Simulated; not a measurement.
# Sc4Au4Si4, r2SCAN +U: a self-consistent calculation at fixed positions

Program: an electronic-structure code (development build), plane waves with its own PAW datasets. The cell is a known structure type with other elements put in, at an estimated volume. It was generated, and needn't be a real material.

## Input

Lengths are in Å, energies in eV and positions fractional. Keys for the starting density, mixing and convergence are left out.

```yaml
crystal:
  lattice:
    - [6.632886, 0.0, 0.0]
    - [0.0, 4.179342, 0.0]
    - [0.0, 0.0, 7.204687]
  atoms:
    - { symbol: Sc, position: [0.0212, 0.25, 0.1803] }
    - { symbol: Sc, position: [0.4788, 0.75, 0.6803] }
    - { symbol: Sc, position: [0.5212, 0.25, 0.3197] }
    - { symbol: Sc, position: [0.9788, 0.75, 0.8197] }
    - { symbol: Au, position: [0.142, 0.25, 0.5609] }
    - { symbol: Au, position: [0.358, 0.75, 0.0609] }
    - { symbol: Au, position: [0.642, 0.25, 0.9391] }
    - { symbol: Au, position: [0.858, 0.75, 0.4391] }
    - { symbol: Si, position: [0.7651, 0.25, 0.6229] }
    - { symbol: Si, position: [0.7349, 0.75, 0.1229] }
    - { symbol: Si, position: [0.2651, 0.25, 0.8771] }
    - { symbol: Si, position: [0.2349, 0.75, 0.3771] }
kpoints:
  mp_grid: { grid: [3, 4, 3], shift: [0.0, 0.5, 0.5] }
magnetization:
  spin_polarized: false
scf:
  occupations: { method: fermi_dirac }
  lower_state_search: "off"
hamiltonian:
  pseudopotentials: { kind: paw }
  xc: r2scan
  hubbard:
    projectors: all-electron-ortho-atomic
    sites: [{ species: Sc, l: d, u_eff: 1.17 }]
basis:
  ecutwfc: 500
```

## Result

- Free energy: -63777.6990 eV per cell, -5314.8082 eV per atom (its zero depends on the PAW datasets)
- Energy extrapolated to zero smearing: -63777.6685 eV per cell
- Valence electrons: 136
- k-points at the start of the run: 8
- Spin: not polarised

Electrons near each atom are the smooth valence density's integral over a sphere (radii in Å: Sc 1.40, Au 1.40, Si 1.40). The spheres may overlap, only waves up to 11 Å⁻¹ are summed, and the values aren't ionic charges.

| Atom | Electrons |
|---|---|
| Sc 1 | 9.56 |
| Sc 2 | 9.56 |
| Sc 3 | 9.56 |
| Sc 4 | 9.56 |
| Au 5 | 18.22 |
| Au 6 | 18.22 |
| Au 7 | 18.22 |
| Au 8 | 18.22 |
| Si 9 | 3.77 |
| Si 10 | 3.77 |
| Si 11 | 3.77 |
| Si 12 | 3.77 |

Eigenvalues of the Hubbard occupation matrices (for one spin):

- Sc 1 3d: 0.13 0.18 0.18 0.23 0.23
- Sc 2 3d: 0.13 0.18 0.18 0.23 0.23
- Sc 3 3d: 0.13 0.18 0.18 0.23 0.23
- Sc 4 3d: 0.13 0.18 0.18 0.23 0.23

Long-wave Fourier components of the smooth valence density, as the integral over the cell of the density times exp(-iG·r), in electrons:

| h k l | d, Å | Re | Im |
|---|---|---|---|
| 1 0 1 | 4.880 | -22.5 | 0.00 |
| 1 0 -1 | 4.880 | -22.5 | 0.00 |
| 0 1 1 | 3.615 | -1.29 | 0.00 |
| 0 1 -1 | 3.615 | 1.29 | 0.00 |
| 0 0 2 | 3.602 | 20.5 | 0.00 |
| 2 0 0 | 3.316 | 9.95 | 0.00 |
| 1 1 1 | 3.174 | 30.3 | 0.00 |
| 1 1 -1 | 3.174 | 30.3 | 0.00 |
| 1 -1 1 | 3.174 | -30.3 | 0.00 |
| 1 -1 -1 | 3.174 | -30.3 | 0.00 |
| 1 0 2 | 3.166 | -23.9 | 0.00 |
| 1 0 -2 | 3.166 | 23.9 | 0.00 |
| 2 0 1 | 3.013 | 10.6 | 0.00 |
| 2 0 -1 | 3.013 | -10.6 | 0.00 |

This state isn't known to be the ground state.
